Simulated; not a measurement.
# Be8B2, PBE: a self-consistent calculation at fixed positions

Program: an electronic-structure code (development build), plane waves with its own PAW datasets. The cell is disordered. It was generated, and needn't be a real material.

## Input

Lengths are in Å, energies in eV and positions fractional. Keys for the starting density, mixing and convergence are left out.

```yaml
crystal:
  lattice:
    - [3.757928, 0.608347, 0.58791]
    - [0.750283, 5.114154, -0.418404]
    - [0.086771, -0.394629, 4.353102]
  atoms:
    - { symbol: Be, position: [0.764705, 0.118446, 0.84353] }
    - { symbol: Be, position: [0.118071, 0.262664, 0.068433] }
    - { symbol: Be, position: [0.352609, 0.613719, 0.568176] }
    - { symbol: Be, position: [0.970745, 0.354969, 0.587609] }
    - { symbol: B, position: [0.397914, 0.529075, 0.061276] }
    - { symbol: B, position: [0.776099, 0.697988, 0.91884] }
    - { symbol: Be, position: [0.048368, 0.971728, 0.325075] }
    - { symbol: Be, position: [0.39913, 0.995271, 0.625655] }
    - { symbol: Be, position: [0.84315, 0.654555, 0.344907] }
    - { symbol: Be, position: [0.532892, 0.220123, 0.314627] }
kpoints:
  mp_grid: { grid: [5, 4, 4], shift: [0.5, 0.0, 0.5] }
magnetization:
  spin_polarized: false
scf:
  occupations: { method: fermi_dirac }
  lower_state_search: "off"
hamiltonian:
  pseudopotentials: { kind: paw }
  xc: pbe
basis:
  ecutwfc: 420
```

## Result

- Free energy: -1047.8651 eV per cell, -104.7865 eV per atom (its zero depends on the PAW datasets)
- Energy extrapolated to zero smearing: -1047.8276 eV per cell
- Valence electrons: 22
- k-points at the start of the run: 40
- Spin: not polarised

Electrons near each atom are the smooth valence density's integral over a sphere (radii in Å: Be 1.31, B 1.15). The spheres may overlap, only waves up to 11 Å⁻¹ are summed, and the values aren't ionic charges.

| Atom | Electrons |
|---|---|
| Be 1 | 2.44 |
| Be 2 | 2.55 |
| Be 3 | 2.31 |
| Be 4 | 2.65 |
| B 5 | 2.74 |
| B 6 | 2.64 |
| Be 7 | 2.36 |
| Be 8 | 2.50 |
| Be 9 | 2.56 |
| Be 10 | 2.54 |

Long-wave Fourier components of the smooth valence density, as its integral over the cell times exp(-iG·r), in electrons:

| h k l | d, Å | Re | Im |
|---|---|---|---|
| 0 1 0 | 4.846 | -1.66 | 0.15 |
| 0 0 1 | 4.209 | 0.83 | -0.43 |
| 1 0 0 | 3.605 | -0.25 | 0.52 |
| 0 1 -1 | 3.600 | -1.01 | -0.05 |
| 1 1 0 | 3.471 | -0.41 | 0.01 |
| 1 0 1 | 3.088 | -1.30 | 0.75 |
| 0 1 1 | 2.876 | -1.55 | 0.88 |
| 1 1 1 | 2.744 | 0.66 | -0.14 |
| 1 1 -1 | 2.616 | -0.64 | 1.24 |
| 1 -1 0 | 2.531 | 1.27 | 0.44 |
| 1 0 -1 | 2.485 | 0.23 | 0.38 |
| 1 -1 1 | 2.484 | 1.29 | -0.09 |
| 0 2 0 | 2.423 | -0.07 | -1.44 |
| 1 2 0 | 2.396 | -0.11 | -0.76 |

This state isn't known to be the ground state.
